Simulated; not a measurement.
# Pb2Sb2B4Cl2, PBE: a self-consistent calculation at fixed positions

Program: an electronic-structure code (development build), plane waves with its own PAW datasets. The cell is disordered. It was generated, and needn't be a real material.

## Input

Lengths are in Å, energies in eV and positions fractional. Keys for the starting density, mixing and convergence are left out.

```yaml
crystal:
  lattice:
    - [5.651397, -0.428418, -1.034189]
    - [-0.458231, 5.573727, -0.314524]
    - [-0.038834, -0.272825, 5.989214]
  atoms:
    - { symbol: Pb, position: [0.997177, 0.515037, 0.370865] }
    - { symbol: Pb, position: [0.206896, 0.072035, 0.552646] }
    - { symbol: Sb, position: [0.372545, 0.66568, 0.816105] }
    - { symbol: Sb, position: [0.671734, 0.869142, 0.499989] }
    - { symbol: B, position: [0.391879, 0.494357, 0.202374] }
    - { symbol: B, position: [0.594511, 0.159454, 0.194178] }
    - { symbol: B, position: [0.591661, 0.394089, 0.520049] }
    - { symbol: B, position: [0.612582, 0.294409, 0.866029] }
    - { symbol: Cl, position: [0.963229, 0.107694, 0.926045] }
    - { symbol: Cl, position: [0.894647, 0.646906, 0.851689] }
kpoints:
  mp_grid: { grid: [3, 4, 3], shift: [0.5, 0.0, 0.5] }
magnetization:
  spin_polarized: false
scf:
  occupations: { method: fermi_dirac }
  lower_state_search: "off"
hamiltonian:
  pseudopotentials: { kind: paw }
  xc: pbe
basis:
  ecutwfc: 420
```

## Result

- Free energy: -39552.8000 eV per cell, -3955.2800 eV per atom (its zero depends on the PAW datasets)
- Energy extrapolated to zero smearing: -39552.7403 eV per cell
- Valence electrons: 84
- k-points at the start of the run: 19
- Spin: not polarised

Electrons near each atom are the smooth valence density's integral over a sphere (radii in Å: Pb 1.40, Sb 1.40, B 1.15, Cl 1.28). The spheres may overlap, only waves up to 11 Å⁻¹ are summed, and the values aren't ionic charges.

| Atom | Electrons |
|---|---|
| Pb 1 | 12.05 |
| Pb 2 | 12.05 |
| Sb 3 | 13.03 |
| Sb 4 | 13.09 |
| B 5 | 2.26 |
| B 6 | 2.24 |
| B 7 | 2.39 |
| B 8 | 2.25 |
| Cl 9 | 6.23 |
| Cl 10 | 6.28 |

Long-wave Fourier components of the smooth valence density, as its integral over the cell times exp(-iG·r), in electrons:

| h k l | d, Å | Re | Im |
|---|---|---|---|
| 0 0 1 | 5.845 | -17.0 | 11.7 |
| 1 0 0 | 5.586 | 2.29 | -1.25 |
| 0 1 0 | 5.495 | -1.41 | 11.2 |
| 1 0 -1 | 4.514 | -7.44 | 5.05 |
| 0 1 -1 | 4.293 | -0.26 | -6.49 |
| 1 -1 0 | 4.290 | 0.04 | 8.63 |
| 0 1 1 | 3.766 | -16.2 | 2.33 |
| 1 0 1 | 3.687 | 5.17 | -7.74 |
| 1 1 0 | 3.628 | -6.34 | -4.71 |
| 1 -1 -1 | 3.547 | 1.37 | -4.24 |
| 1 1 -1 | 3.432 | 14.0 | -8.49 |
| 1 -1 1 | 3.376 | -6.23 | 8.60 |
| 0 0 2 | 2.922 | 8.45 | 14.4 |
| 1 0 -2 | 2.832 | 5.80 | -0.35 |

This state isn't known to be the ground state.
